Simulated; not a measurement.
# Sc8Se8, PBE: a self-consistent calculation at fixed positions

Program: an electronic-structure code (development build), plane waves with its own PAW datasets. The cell is a crystal's, with a point defect. It was generated, and needn't be a real material.

## Input

Lengths are in Å, energies in eV and positions fractional. Keys for the starting density, mixing and convergence are left out.

```yaml
crystal:
  lattice:
    - [-2.841449, 5.636194, 2.866105]
    - [5.285342, -0.032069, 5.39879]
    - [5.373446, 5.541554, -0.120173]
  atoms:
    - { symbol: Sc, position: [0.249757, 0.356943, 0.248367] }
    - { symbol: Se, position: [0.241186, 0.381879, 0.760548] }
    - { symbol: Se, position: [0.245251, 0.870127, 0.293177] }
    - { symbol: Se, position: [0.237357, 0.88858, 0.721018] }
    - { symbol: Se, position: [0.766339, 0.115448, 0.243859] }
    - { symbol: Se, position: [0.72795, 0.139451, 0.774072] }
    - { symbol: Se, position: [0.756681, 0.619, 0.249206] }
    - { symbol: Se, position: [0.737441, 0.601309, 0.7697] }
    - { symbol: Sc, position: [0.008064, 0.006281, 0.989158] }
    - { symbol: Sc, position: [0.994874, 0.001345, 0.534368] }
    - { symbol: Sc, position: [0.996462, 0.497644, 0.004234] }
    - { symbol: Sc, position: [0.027877, 0.51908, 0.482109] }
    - { symbol: Sc, position: [0.493147, 0.773632, 0.981286] }
    - { symbol: Se, position: [0.491144, 0.734487, 0.519967] }
    - { symbol: Sc, position: [0.498568, 0.27247, 0.991506] }
    - { symbol: Sc, position: [0.478642, 0.250574, 0.515905] }
kpoints:
  mp_grid: { grid: [3, 3, 3], shift: [0.0, 0.5, 0.0] }
magnetization:
  spin_polarized: false
scf:
  occupations: { method: fermi_dirac }
  lower_state_search: "off"
hamiltonian:
  pseudopotentials: { kind: paw }
  xc: pbe
basis:
  ecutwfc: 420
```

## Result

- Free energy: -60851.7976 eV per cell, -3803.2374 eV per atom (its zero depends on the PAW datasets)
- Energy extrapolated to zero smearing: -60851.5178 eV per cell
- Valence electrons: 216
- k-points at the start of the run: 14
- Spin: not polarised

Electrons near each atom are the smooth valence density's integral over a sphere (radii in Å: Sc 1.40, Se 1.40). The spheres may overlap, only waves up to 11 Å⁻¹ are summed, and the values aren't ionic charges.

| Atom | Electrons |
|---|---|
| Sc 1 | 9.88 |
| Se 2 | 15.24 |
| Se 3 | 15.14 |
| Se 4 | 15.26 |
| Se 5 | 15.08 |
| Se 6 | 15.21 |
| Se 7 | 15.10 |
| Se 8 | 15.19 |
| Sc 9 | 9.54 |
| Sc 10 | 9.69 |
| Sc 11 | 9.67 |
| Sc 12 | 9.58 |
| Sc 13 | 9.47 |
| Se 14 | 15.00 |
| Sc 15 | 9.78 |
| Sc 16 | 9.54 |

Long-wave Fourier components of the smooth valence density, as the integral over the cell of the density times exp(-iG·r), in electrons:

| h k l | d, Å | Re | Im |
|---|---|---|---|
| 0 1 0 | 6.575 | 0.83 | 5.86 |
| 1 0 0 | 6.548 | -3.71 | 0.58 |
| 0 1 1 | 6.451 | 1.13 | -14.9 |
| 0 0 1 | 6.425 | -5.60 | 10.6 |
| 1 0 1 | 5.596 | 10.2 | 5.85 |
| 1 1 1 | 5.060 | -5.76 | 8.43 |
| 1 -1 0 | 5.054 | -2.41 | -1.41 |
| 1 1 0 | 4.312 | 6.90 | -8.89 |
| 1 -1 -1 | 4.239 | 2.72 | -4.29 |
| 1 0 -1 | 3.979 | -0.95 | 16.9 |
| 0 2 1 | 3.777 | -0.39 | 1.72 |
| 0 1 -1 | 3.761 | -7.70 | -9.02 |
| 1 -1 1 | 3.751 | 0.46 | 2.57 |
| 1 1 2 | 3.707 | -3.02 | -2.14 |

This state isn't known to be the ground state.
